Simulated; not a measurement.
# B10Zn4Ta2, r2SCAN: a self-consistent calculation at fixed positions

Program: an electronic-structure code (development build), plane waves with its own PAW datasets. The cell is a known structure type with other elements put in, at an estimated volume. It was generated, and needn't be a real material.

## Input

Lengths are in Å, energies in eV and positions fractional. Keys for the starting density, mixing and convergence are left out.

```yaml
crystal:
  lattice:
    - [0.0, 6.021089, 0.0]
    - [6.021089, 0.0, 0.0]
    - [3.010544, 3.010544, -5.18188]
  atoms:
    - { symbol: B, position: [0.31538, 0.81538, 0.70294] }
    - { symbol: B, position: [0.81538, 0.98168, 0.70294] }
    - { symbol: B, position: [0.98168, 0.48168, 0.70294] }
    - { symbol: B, position: [0.48168, 0.31538, 0.70294] }
    - { symbol: B, position: [0.18462, 0.01832, 0.29706] }
    - { symbol: B, position: [0.68462, 0.18462, 0.29706] }
    - { symbol: B, position: [0.51832, 0.68462, 0.29706] }
    - { symbol: B, position: [0.01832, 0.51832, 0.29706] }
    - { symbol: B, position: [0.0, 0.0, 0.0] }
    - { symbol: B, position: [0.5, 0.5, 0.0] }
    - { symbol: Zn, position: [0.62383, 0.12383, 0.0] }
    - { symbol: Zn, position: [0.12383, 0.37617, 0.0] }
    - { symbol: Zn, position: [0.37617, 0.87617, 0.0] }
    - { symbol: Zn, position: [0.87617, 0.62383, 0.0] }
    - { symbol: Ta, position: [0.25, 0.25, 0.5] }
    - { symbol: Ta, position: [0.75, 0.75, 0.5] }
kpoints:
  mp_grid: { grid: [4, 4, 4], shift: [0.0, 0.0, 0.0] }
magnetization:
  spin_polarized: false
scf:
  occupations: { method: fermi_dirac }
  lower_state_search: "off"
hamiltonian:
  pseudopotentials: { kind: paw }
  xc: r2scan
basis:
  ecutwfc: 500
```

## Result

- Free energy: -34734.5689 eV per cell, -2170.9106 eV per atom (its zero depends on the PAW datasets)
- Energy extrapolated to zero smearing: -34734.4304 eV per cell
- Valence electrons: 104
- k-points at the start of the run: 13
- Spin: not polarised

Electrons near each atom are the smooth valence density's integral over a sphere (radii in Å: B 1.15, Zn 1.40, Ta 1.40). The spheres may overlap, only waves up to 11 Å⁻¹ are summed, and the values aren't ionic charges.

| Atom | Electrons |
|---|---|
| B 1 | 2.46 |
| B 2 | 2.46 |
| B 3 | 2.46 |
| B 4 | 2.46 |
| B 5 | 2.46 |
| B 6 | 2.46 |
| B 7 | 2.46 |
| B 8 | 2.46 |
| B 9 | 2.42 |
| B 10 | 2.42 |
| Zn 11 | 11.81 |
| Zn 12 | 11.81 |
| Zn 13 | 11.81 |
| Zn 14 | 11.81 |
| Ta 15 | 11.14 |
| Ta 16 | 11.14 |

Long-wave Fourier components of the smooth valence density, as its integral over the cell times exp(-iG·r), in electrons:

| h k l | d, Å | Re | Im |
|---|---|---|---|
| 0 0 1 | 5.182 | 20.5 | 0.00 |
| 1 -1 0 | 4.258 | -1.95 | 0.00 |
| 1 1 1 | 4.258 | -1.95 | 0.00 |
| 1 -1 1 | 3.290 | -28.7 | 0.00 |
| 1 -1 -1 | 3.290 | -28.7 | 0.00 |
| 1 1 2 | 3.290 | -28.7 | 0.00 |
| 1 1 0 | 3.290 | -28.7 | 0.00 |
| 0 2 1 | 3.010 | 10.9 | 0.00 |
| 2 0 1 | 3.010 | 10.9 | 0.00 |
| 1 2 1 | 2.606 | 18.2 | 0.00 |
| 1 2 2 | 2.606 | 18.2 | 0.00 |
| 1 -2 0 | 2.606 | -18.2 | 0.00 |
| 1 -2 -1 | 2.606 | -18.2 | 0.00 |
| 2 1 1 | 2.606 | -18.2 | 0.00 |

This state isn't known to be the ground state.
